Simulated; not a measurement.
# GeMn3N, r2SCAN: a self-consistent calculation at fixed positions

Program: an electronic-structure code (development build), plane waves with its own PAW datasets. The cell is a known structure type with other elements put in, at an estimated volume. It was generated, and needn't be a real material.

## Input

Lengths are in Å, energies in eV and positions fractional. Keys for the starting density, mixing and convergence are left out.

```yaml
crystal:
  lattice:
    - [3.912994, 0.0, 0.0]
    - [0.0, 3.912994, 0.0]
    - [0.0, 0.0, 3.912994]
  atoms:
    - { symbol: Ge, position: [0.0, 0.0, 0.0] }
    - { symbol: Mn, position: [0.0, 0.5, 0.5] }
    - { symbol: Mn, position: [0.5, 0.0, 0.5] }
    - { symbol: Mn, position: [0.5, 0.5, 0.0] }
    - { symbol: "N", position: [0.5, 0.5, 0.5] }
kpoints:
  mp_grid: { grid: [5, 5, 5], shift: [0.5, 0.5, 0.5] }
magnetization:
  spin_polarized: false
scf:
  occupations: { method: methfessel_paxton, width: 0.0595 }
  lower_state_search: "off"
hamiltonian:
  pseudopotentials: { kind: paw }
  xc: r2scan
basis:
  ecutwfc: 500
```

## Result

- Free energy: -16398.2523 eV per cell, -3279.6505 eV per atom (its zero depends on the PAW datasets)
- Energy extrapolated to zero smearing: -16398.2532 eV per cell
- Valence electrons: 64
- k-points at the start of the run: 10
- Spin: not polarised

Electrons near each atom are the smooth valence density's integral over a sphere (radii in Å: Ge 1.40, Mn 1.40, N 1.02). The spheres may overlap, only waves up to 11 Å⁻¹ are summed, and the values aren't ionic charges.

| Atom | Electrons |
|---|---|
| Ge 1 | 12.98 |
| Mn 2 | 14.95 |
| Mn 3 | 14.95 |
| Mn 4 | 14.95 |
| N 5 | 5.17 |

Long-wave Fourier components of the smooth valence density, as the integral over the cell of the density times exp(-iG·r), in electrons:

| h k l | d, Å | Re | Im |
|---|---|---|---|
| 0 0 1 | 3.913 | -4.82 | 0.00 |
| 0 1 0 | 3.913 | -4.82 | 0.00 |
| 1 0 0 | 3.913 | -4.82 | 0.00 |
| 0 1 1 | 2.767 | 2.38 | 0.00 |
| 0 1 -1 | 2.767 | 2.38 | 0.00 |
| 1 0 1 | 2.767 | 2.38 | 0.00 |
| 1 0 -1 | 2.767 | 2.38 | 0.00 |
| 1 1 0 | 2.767 | 2.38 | 0.00 |
| 1 -1 0 | 2.767 | 2.38 | 0.00 |
| 1 1 1 | 2.259 | 30.7 | 0.00 |
| 1 1 -1 | 2.259 | 30.7 | 0.00 |
| 1 -1 1 | 2.259 | 30.7 | 0.00 |
| 1 -1 -1 | 2.259 | 30.7 | 0.00 |
| 0 0 2 | 1.956 | 31.1 | 0.00 |

This state isn't known to be the ground state. Spin polarisation was switched off, and a magnetic state may lie much lower.
